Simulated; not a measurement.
# ErCo2Si2, PBE: a self-consistent calculation at fixed positions

Program: an electronic-structure code (development build), plane waves with its own PAW datasets. The cell is strained, with displaced atoms. It was generated, and needn't be a real material.

## Input

Lengths are in Å, energies in eV and positions fractional. Keys for the starting density, mixing and convergence are left out.

```yaml
crystal:
  lattice:
    - [0.111703, 3.813186, -0.101335]
    - [3.804516, 0.111703, -0.014071]
    - [1.975732, 2.089362, -4.989745]
  atoms:
    - { symbol: Er, position: [0.997758, 0.989605, 0.988655] }
    - { symbol: Co, position: [0.721572, 0.279272, 0.484557] }
    - { symbol: Co, position: [0.274036, 0.757802, 0.495532] }
    - { symbol: Si, position: [0.344179, 0.367927, 0.249272] }
    - { symbol: Si, position: [0.611006, 0.593477, 0.763382] }
kpoints:
  mp_grid: { grid: [5, 5, 4], shift: [0.5, 0.0, 0.5] }
magnetization:
  spin_polarized: false
scf:
  occupations: { method: fermi_dirac }
  lower_state_search: "off"
hamiltonian:
  pseudopotentials: { kind: paw }
  xc: pbe
basis:
  ecutwfc: 420
```

## Result

- Free energy: -23613.2399 eV per cell, -4722.6480 eV per atom (its zero depends on the PAW datasets)
- Energy extrapolated to zero smearing: -23612.9436 eV per cell
- Valence electrons: 64
- k-points at the start of the run: 50
- Spin: not polarised

Electrons near each atom are the smooth valence density's integral over a sphere (radii in Å: Er 1.40, Co 1.39, Si 1.40). The spheres may overlap, only waves up to 11 Å⁻¹ are summed, and the values aren't ionic charges.

| Atom | Electrons |
|---|---|
| Er 1 | 20.16 |
| Co 2 | 17.20 |
| Co 3 | 17.17 |
| Si 4 | 4.01 |
| Si 5 | 3.86 |

Long-wave Fourier components of the smooth valence density, as its integral over the cell times exp(-iG·r), in electrons:

| h k l | d, Å | Re | Im |
|---|---|---|---|
| 0 0 1 | 4.927 | -11.5 | -0.59 |
| 1 0 1 | 3.613 | 19.0 | 1.53 |
| 0 1 1 | 3.551 | 14.6 | 1.97 |
| 0 1 0 | 3.539 | 11.7 | 0.96 |
| 1 0 0 | 3.489 | 9.38 | -0.14 |
| 1 1 1 | 2.771 | -8.71 | 3.45 |
| 1 -1 0 | 2.613 | -8.05 | -3.61 |
| 1 0 2 | 2.553 | 8.23 | 1.33 |
| 0 1 2 | 2.491 | 13.2 | 2.66 |
| 0 1 -1 | 2.479 | 15.5 | -0.36 |
| 0 0 2 | 2.463 | 33.5 | 4.68 |
| 1 1 2 | 2.459 | 34.4 | 3.23 |
| 1 0 -1 | 2.425 | 15.9 | -0.72 |
| 1 1 0 | 2.373 | 33.8 | -1.29 |

This state isn't known to be the ground state.
